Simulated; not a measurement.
# Rb2KF6V, a composed functional: a self-consistent calculation at fixed positions

Program: an electronic-structure code (development build), plane waves with its own PAW datasets. The cell is strained, with displaced atoms. It was generated, and needn't be a real material.

## Input

Lengths are in Å, energies in eV and positions fractional. Keys for the starting density, mixing and convergence are left out.

```yaml
crystal:
  lattice:
    - [0.06119, 4.670386, 4.491274]
    - [4.574374, 0.29396, 4.258504]
    - [4.613591, 4.476834, 0.254742]
  atoms:
    - { symbol: Rb, position: [0.252001, 0.243106, 0.259514] }
    - { symbol: Rb, position: [0.776193, 0.730606, 0.736009] }
    - { symbol: K, position: [0.541249, 0.537392, 0.444605] }
    - { symbol: F, position: [0.8366, 0.198814, 0.20064] }
    - { symbol: F, position: [0.186306, 0.795174, 0.213302] }
    - { symbol: F, position: [0.21227, 0.846525, 0.757827] }
    - { symbol: F, position: [0.77209, 0.213733, 0.773978] }
    - { symbol: F, position: [0.248701, 0.184056, 0.784791] }
    - { symbol: F, position: [0.773206, 0.818098, 0.188096] }
    - { symbol: V, position: [0.007443, 0.996386, 0.002861] }
kpoints:
  mp_grid: { grid: [4, 4, 4], shift: [0.5, 0.0, 0.0] }
magnetization:
  spin_polarized: false
scf:
  occupations: { method: fermi_dirac, width: 0.067 }
  lower_state_search: "off"
hamiltonian:
  pseudopotentials: { kind: paw }
  xc: { exchange: { rpw86: 0.79, slater: 0.21 }, correlation: pbe }
basis:
  ecutwfc: 420
```

## Result

- Free energy: -15849.0694 eV per cell, -1584.9069 eV per atom (its zero depends on the PAW datasets)
- Energy extrapolated to zero smearing: -15848.9526 eV per cell
- Valence electrons: 82
- k-points at the start of the run: 32
- Spin: not polarised

Electrons near each atom are the smooth valence density's integral over a sphere (radii in Å: Rb 1.40, K 1.40, F 0.96, V 1.40). The spheres may overlap, only waves up to 11 Å⁻¹ are summed, and the values aren't ionic charges.

| Atom | Electrons |
|---|---|
| Rb 1 | 7.45 |
| Rb 2 | 7.44 |
| K 3 | 7.97 |
| F 4 | 6.74 |
| F 5 | 6.80 |
| F 6 | 6.75 |
| F 7 | 6.69 |
| F 8 | 6.74 |
| F 9 | 6.79 |
| V 10 | 14.39 |

Long-wave Fourier components of the smooth valence density, as its integral over the cell times exp(-iG·r), in electrons:

| h k l | d, Å | Re | Im |
|---|---|---|---|
| 1 1 1 | 5.326 | 12.6 | 0.49 |
| 1 0 0 | 5.234 | 14.3 | 0.88 |
| 0 0 1 | 4.913 | 11.7 | -1.71 |
| 0 1 0 | 4.859 | 17.6 | 0.72 |
| 0 1 1 | 4.562 | 20.1 | 0.91 |
| 1 0 1 | 4.405 | 18.3 | -1.20 |
| 1 1 0 | 4.228 | 17.5 | -4.76 |
| 2 1 1 | 3.237 | 12.6 | -9.30 |
| 1 1 2 | 3.204 | 13.4 | 0.29 |
| 1 -1 0 | 3.135 | 15.8 | -4.32 |
| 1 2 1 | 3.106 | 15.8 | 2.53 |
| 1 0 -1 | 3.096 | 13.0 | 1.18 |
| 0 1 -1 | 2.893 | 12.2 | -3.23 |
| 1 2 2 | 2.773 | -1.46 | 1.71 |

This state isn't known to be the ground state.
